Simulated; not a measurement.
# I8Na16O4, r2SCAN: a self-consistent calculation at fixed positions

Program: an electronic-structure code (development build), plane waves with its own PAW datasets. The cell is strained, with displaced atoms. It was generated, and needn't be a real material. It carries a charge of +1 e.

## Input

Lengths are in Å, energies in eV and positions fractional. Keys for the starting density, mixing and convergence are left out.

```yaml
crystal:
  lattice:
    - [0.05641, 9.428719, -0.000932]
    - [9.447534, 0.05641, -0.079569]
    - [2.444122, 2.37208, -8.223445]
  atoms:
    - { symbol: I, position: [0.173871, 0.172249, 0.281475] }
    - { symbol: I, position: [0.180381, 0.675754, 0.295762] }
    - { symbol: I, position: [0.699263, 0.175191, 0.279228] }
    - { symbol: I, position: [0.665921, 0.683289, 0.289806] }
    - { symbol: I, position: [0.328312, 0.314269, 0.701705] }
    - { symbol: I, position: [0.321214, 0.82099, 0.727067] }
    - { symbol: I, position: [0.816361, 0.326608, 0.724602] }
    - { symbol: I, position: [0.82637, 0.831543, 0.717624] }
    - { symbol: Na, position: [0.069721, 0.077168, 0.710376] }
    - { symbol: Na, position: [0.071208, 0.564627, 0.672305] }
    - { symbol: Na, position: [0.584942, 0.096351, 0.687232] }
    - { symbol: Na, position: [0.575871, 0.6039, 0.666348] }
    - { symbol: Na, position: [0.435399, 0.421724, 0.314715] }
    - { symbol: Na, position: [0.423189, 0.918196, 0.304421] }
    - { symbol: Na, position: [0.905072, 0.406042, 0.312579] }
    - { symbol: Na, position: [0.930154, 0.927761, 0.32336] }
    - { symbol: Na, position: [0.264754, 0.980304, 0.007341] }
    - { symbol: Na, position: [0.250753, 0.504972, 0.998284] }
    - { symbol: Na, position: [0.751524, 0.985823, 0.02697] }
    - { symbol: Na, position: [0.734382, 0.495699, 0.004422] }
    - { symbol: Na, position: [0.993671, 0.262915, 0.002895] }
    - { symbol: Na, position: [0.997818, 0.745305, 0.993576] }
    - { symbol: Na, position: [0.519139, 0.251796, 0.999533] }
    - { symbol: Na, position: [0.481577, 0.753193, 0.995388] }
    - { symbol: O, position: [0.015385, 0.024907, 0.016493] }
    - { symbol: O, position: [0.001563, 0.494427, 0.006431] }
    - { symbol: O, position: [0.512399, 0.991569, 0.997882] }
    - { symbol: O, position: [0.513573, 0.484882, 0.972787] }
kpoints:
  mp_grid: { grid: [2, 2, 3], shift: [0.5, 0.0, 0.5] }
magnetization:
  spin_polarized: false
scf:
  occupations: { method: fermi_dirac }
  lower_state_search: "off"
hamiltonian:
  pseudopotentials: { kind: paw }
  xc: r2scan
total_charge: 1
basis:
  ecutwfc: 500
```

## Result

- Free energy: -86348.6384 eV per cell, -3083.8799 eV per atom (its zero depends on the PAW datasets)
- Energy extrapolated to zero smearing: -86348.4438 eV per cell
- Valence electrons: 303
- k-points at the start of the run: 6
- Spin: not polarised

Electrons near each atom are the smooth valence density's integral over a sphere (radii in Å: I 1.40, Na 1.40, O 0.95). The spheres may overlap, only waves up to 11 Å⁻¹ are summed, and the values aren't ionic charges.

| Atom | Electrons |
|---|---|
| I 1 | 15.12 |
| I 2 | 15.14 |
| I 3 | 15.15 |
| I 4 | 15.14 |
| I 5 | 15.13 |
| I 6 | 15.14 |
| I 7 | 15.14 |
| I 8 | 15.13 |
| Na 9 | 8.18 |
| Na 10 | 8.16 |
| Na 11 | 8.18 |
| Na 12 | 8.18 |
| Na 13 | 8.15 |
| Na 14 | 8.19 |
| Na 15 | 8.19 |
| Na 16 | 8.19 |
| Na 17 | 8.33 |
| Na 18 | 8.29 |
| Na 19 | 8.30 |
| Na 20 | 8.36 |
| Na 21 | 8.44 |
| Na 22 | 8.26 |
| Na 23 | 8.39 |
| Na 24 | 8.31 |
| O 25 | 5.51 |
| O 26 | 5.54 |
| O 27 | 5.54 |
| O 28 | 5.54 |

Long-wave Fourier components of the smooth valence density, as the integral over the cell of the density times exp(-iG·r), in electrons:

| h k l | d, Å | Re | Im |
|---|---|---|---|
| 1 0 0 | 9.061 | -1.12 | 3.40 |
| 0 1 0 | 9.037 | 1.54 | -0.78 |
| 0 0 1 | 8.203 | 37.9 | -1.23 |
| 0 1 1 | 7.209 | 2.09 | -3.54 |
| 1 0 1 | 7.141 | 0.73 | -0.93 |
| 1 -1 0 | 6.633 | -3.79 | 3.80 |
| 1 1 1 | 6.239 | -1.82 | -7.03 |
| 1 1 0 | 6.187 | 7.88 | -4.70 |
| 1 0 -1 | 5.386 | -1.74 | 2.25 |
| 0 1 -1 | 5.348 | 2.68 | 1.39 |
| 1 -1 -1 | 5.188 | -11.1 | -0.74 |
| 1 -1 1 | 5.129 | -1.59 | -0.39 |
| 0 2 1 | 4.559 | -11.2 | 3.00 |
| 2 0 1 | 4.531 | -13.4 | 2.57 |

This state isn't known to be the ground state.
